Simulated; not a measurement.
# CsF6Pb, PBE with spin-orbit coupling: a self-consistent calculation at fixed positions

Program: an electronic-structure code (development build), plane waves with its own PAW datasets. The cell is a crystal's, with a point defect. It was generated, and needn't be a real material.

## Input

Lengths are in Å, energies in eV and positions fractional. Keys for the starting density, mixing and convergence are left out.

```yaml
crystal:
  lattice:
    - [4.206087, 2.491377, 2.794528]
    - [-4.01096, 2.313701, 2.661481]
    - [-0.056308, -4.75436, 2.6859]
  atoms:
    - { symbol: Cs, position: [0.501131, 0.496967, 0.505395] }
    - { symbol: F, position: [0.713943, 0.792257, 0.103988] }
    - { symbol: F, position: [0.106657, 0.723205, 0.794659] }
    - { symbol: Pb, position: [0.785378, 0.084417, 0.718265] }
    - { symbol: F, position: [0.271983, 0.207297, 0.876886] }
    - { symbol: F, position: [0.920664, 0.279568, 0.232719] }
    - { symbol: F, position: [0.211303, 0.892206, 0.278534] }
    - { symbol: F, position: [0.989998, 0.005828, 0.989394] }
kpoints:
  mp_grid: { grid: [3, 4, 4], shift: [0.5, 0.5, 0.0] }
magnetization:
  noncollinear: true
  spin_orbit: true
scf:
  occupations: { method: fermi_dirac }
hamiltonian:
  pseudopotentials: { kind: paw_fr }
  xc: pbe
total_charge: 2
basis:
  ecutwfc: 420
```

## Result

- Free energy: -22460.1962 eV per cell, -2807.5245 eV per atom (its zero depends on the PAW datasets)
- Energy extrapolated to zero smearing: -22459.9066 eV per cell
- Valence electrons: 63
- k-points at the start of the run: 24
- Spin: spinor wavefunctions, with every site's spin moment under 0.01 μB

Electrons near each atom are the smooth valence density's integral over a sphere (radii in Å: Cs 1.40, F 0.96, Pb 1.40). The spheres may overlap, only waves up to 11 Å⁻¹ are summed, and the values aren't ionic charges.

| Atom | Electrons |
|---|---|
| Cs 1 | 6.57 |
| F 2 | 6.34 |
| F 3 | 6.32 |
| Pb 4 | 11.91 |
| F 5 | 6.36 |
| F 6 | 6.35 |
| F 7 | 6.28 |
| F 8 | 6.52 |

Long-wave Fourier components of the smooth valence density, as its integral over the cell times exp(-iG·r), in electrons:

| h k l | d, Å | Re | Im |
|---|---|---|---|
| 1 0 0 | 5.511 | 12.5 | 3.72 |
| 0 0 1 | 5.343 | 9.24 | 5.12 |
| 0 1 0 | 5.245 | 15.6 | -1.69 |
| 1 0 -1 | 4.202 | 10.9 | -1.17 |
| 1 -1 0 | 4.104 | 7.75 | 4.99 |
| 0 1 -1 | 4.048 | 5.73 | -2.14 |
| 1 1 0 | 3.554 | 13.0 | 2.04 |
| 1 0 1 | 3.552 | 9.08 | -0.54 |
| 0 1 1 | 3.498 | 12.9 | 4.82 |
| 1 1 -1 | 3.287 | 10.8 | -2.00 |
| 1 -1 -1 | 3.271 | 10.3 | -0.54 |
| 1 -1 1 | 3.238 | 7.45 | 0.63 |
| 2 0 0 | 2.755 | -8.84 | -0.45 |
| 1 1 1 | 2.713 | -21.9 | 1.42 |

A later search on this cell and these settings reached a state 142 meV per atom lower, so the state above isn't the ground state.
